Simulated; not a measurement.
# Bi8Pd8, PBE: a self-consistent calculation at fixed positions

Program: an electronic-structure code (development build), plane waves with its own PAW datasets. The cell is disordered. It was generated, and needn't be a real material.

## Input

Lengths are in Å, energies in eV and positions fractional. Keys for the starting density, mixing and convergence are left out.

```yaml
crystal:
  lattice:
    - [7.030296, 1.751191, 0.133392]
    - [-0.915876, 7.306038, 0.651797]
    - [0.801938, 1.907997, 7.619317]
  atoms:
    - { symbol: Bi, position: [0.699442, 0.468342, 0.396176] }
    - { symbol: Bi, position: [0.956327, 0.324314, 0.13176] }
    - { symbol: Bi, position: [0.237655, 0.032638, 0.262501] }
    - { symbol: Bi, position: [0.032879, 0.020104, 0.976088] }
    - { symbol: Bi, position: [0.645281, 0.979633, 0.17264] }
    - { symbol: Bi, position: [0.425086, 0.135619, 0.852742] }
    - { symbol: Bi, position: [0.922991, 0.762549, 0.540267] }
    - { symbol: Bi, position: [0.817272, 0.366315, 0.761304] }
    - { symbol: Pd, position: [0.189727, 0.376627, 0.382489] }
    - { symbol: Pd, position: [0.38611, 0.6938, 0.523516] }
    - { symbol: Pd, position: [0.508204, 0.376387, 0.054514] }
    - { symbol: Pd, position: [0.556048, 0.089617, 0.498286] }
    - { symbol: Pd, position: [0.171141, 0.996872, 0.63269] }
    - { symbol: Pd, position: [0.387769, 0.703901, 0.158102] }
    - { symbol: Pd, position: [0.56174, 0.747936, 0.794483] }
    - { symbol: Pd, position: [0.835658, 0.700576, 0.015319] }
kpoints:
  mp_grid: { grid: [3, 3, 3], shift: [0.0, 0.5, 0.0] }
magnetization:
  spin_polarized: true
scf:
  occupations: { method: fermi_dirac }
hamiltonian:
  pseudopotentials: { kind: paw }
  xc: pbe
basis:
  ecutwfc: 420
```

## Result

- Free energy: -154950.4983 eV per cell, -9684.4061 eV per atom (its zero depends on the PAW datasets)
- Energy extrapolated to zero smearing: -154950.3380 eV per cell
- Valence electrons: 264
- k-points at the start of the run: 14
- Spin: collinear, with every site's spin moment under 0.01 μB

Electrons near each atom are the smooth valence density's integral over a sphere (radii in Å: Bi 1.40, Pd 1.40). The spheres may overlap, only waves up to 11 Å⁻¹ are summed, and the values aren't ionic charges.

| Atom | Electrons |
|---|---|
| Bi 1 | 12.82 |
| Bi 2 | 12.97 |
| Bi 3 | 12.99 |
| Bi 4 | 13.03 |
| Bi 5 | 12.92 |
| Bi 6 | 12.83 |
| Bi 7 | 12.74 |
| Bi 8 | 12.85 |
| Pd 9 | 17.04 |
| Pd 10 | 17.10 |
| Pd 11 | 17.14 |
| Pd 12 | 17.12 |
| Pd 13 | 17.20 |
| Pd 14 | 17.16 |
| Pd 15 | 17.12 |
| Pd 16 | 17.20 |

Long-wave Fourier components of the smooth valence density, as its integral over the cell times exp(-iG·r), in electrons:

| h k l | d, Å | Re | Im |
|---|---|---|---|
| 0 0 1 | 7.423 | 2.00 | -15.3 |
| 1 0 0 | 7.117 | -30.5 | -1.86 |
| 0 1 0 | 7.007 | 12.0 | 8.65 |
| 0 1 1 | 6.075 | -14.3 | 10.2 |
| 1 0 1 | 5.557 | -10.1 | 24.0 |
| 1 1 0 | 5.179 | -4.46 | -35.8 |
| 1 1 1 | 5.096 | 14.1 | -1.12 |
| 1 -1 0 | 4.826 | 7.47 | -12.1 |
| 1 0 -1 | 4.800 | 14.2 | 21.9 |
| 0 1 -1 | 4.475 | 7.79 | -18.4 |
| 1 -1 -1 | 4.258 | 0.59 | -5.15 |
| 1 -1 1 | 3.864 | 40.7 | 1.97 |
| 0 1 2 | 3.776 | 14.9 | -4.39 |
| 1 1 -1 | 3.717 | -9.33 | -3.94 |

This state isn't known to be the ground state.
